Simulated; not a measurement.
# O7Zn2V2, PBE: a self-consistent calculation at fixed positions

Program: an electronic-structure code (development build), plane waves with its own PAW datasets. The cell is strained, with displaced atoms. It was generated, and needn't be a real material.

## Input

Lengths are in Å, energies in eV and positions fractional. Keys for the starting density, mixing and convergence are left out.

```yaml
crystal:
  lattice:
    - [3.32713607, 4.2746331, -0.01457633]
    - [3.23737974, -4.2009043, -0.00484578]
    - [1.50751577, 0.02229113, -4.64322768]
  atoms:
    - { symbol: O, position: [0.43281048, 0.41845688, 0.76879378] }
    - { symbol: O, position: [0.59383987, 0.59645235, 0.21222938] }
    - { symbol: O, position: [0.36361227, 0.0560628, 0.25660642] }
    - { symbol: O, position: [0.93069854, 0.62789513, 0.68016416] }
    - { symbol: O, position: [0.6351666, 0.95516872, 0.69088701] }
    - { symbol: O, position: [0.04503208, 0.37038304, 0.29872595] }
    - { symbol: Zn, position: [0.28325824, 0.670464, 0.50176082] }
    - { symbol: Zn, position: [0.68368852, 0.29193437, 0.49880013] }
    - { symbol: V, position: [0.23821366, 0.22570606, 0.09709484], spin: 2.0 }
    - { symbol: V, position: [0.79268579, 0.77442124, 0.91444625], spin: 2.0 }
    - { symbol: O, position: [0.99688004, 0.01111257, 0.98458273] }
kpoints:
  mp_grid: { grid: [4, 4, 4], shift: [0.0, 0.5, 0.5] }
magnetization:
  spin_polarized: true
scf:
  occupations: { method: fermi_dirac }
hamiltonian:
  pseudopotentials: { kind: paw }
  xc: pbe
basis:
  ecutwfc: 420
```

## Result

- Free energy: -16436.7927 eV per cell, -1494.2539 eV per atom (its zero depends on the PAW datasets)
- Energy extrapolated to zero smearing: -16436.7927 eV per cell
- Valence electrons: 92
- k-points at the start of the run: 32
- Spin: collinear, with every site's spin moment under 0.01 μB

Electrons near each atom are the smooth valence density's integral over a sphere (radii in Å: O 0.95, Zn 1.40, V 1.40). The spheres may overlap, only waves up to 11 Å⁻¹ are summed, and the values aren't ionic charges.

| Atom | Electrons |
|---|---|
| O 1 | 5.77 |
| O 2 | 5.87 |
| O 3 | 6.07 |
| O 4 | 5.81 |
| O 5 | 5.74 |
| O 6 | 5.76 |
| Zn 7 | 11.50 |
| Zn 8 | 11.98 |
| V 9 | 15.88 |
| V 10 | 15.72 |
| O 11 | 5.95 |

Long-wave Fourier components of the smooth valence density, as the integral over the cell of the density times exp(-iG·r), in electrons:

| h k l | d, Å | Re | Im |
|---|---|---|---|
| 1 0 0 | 5.072 | -3.67 | 0.75 |
| 0 1 0 | 4.976 | -5.29 | -1.25 |
| 0 0 1 | 4.639 | -1.54 | -0.42 |
| 1 -1 0 | 4.237 | 12.3 | -1.93 |
| 1 0 1 | 3.962 | -6.05 | -0.04 |
| 0 1 1 | 3.909 | -1.50 | 0.35 |
| 1 -1 1 | 3.132 | 35.5 | -1.54 |
| 1 -1 -1 | 3.125 | 35.2 | -2.29 |
| 1 1 0 | 3.118 | -6.50 | 4.12 |
| 1 1 1 | 3.068 | -38.6 | -1.35 |
| 1 0 -1 | 3.057 | 22.7 | -0.93 |
| 0 1 -1 | 3.039 | 25.1 | 0.28 |
| 2 -1 0 | 2.593 | 8.67 | 1.77 |
| 1 -2 0 | 2.554 | 8.95 | -1.67 |

This state isn't known to be the ground state.
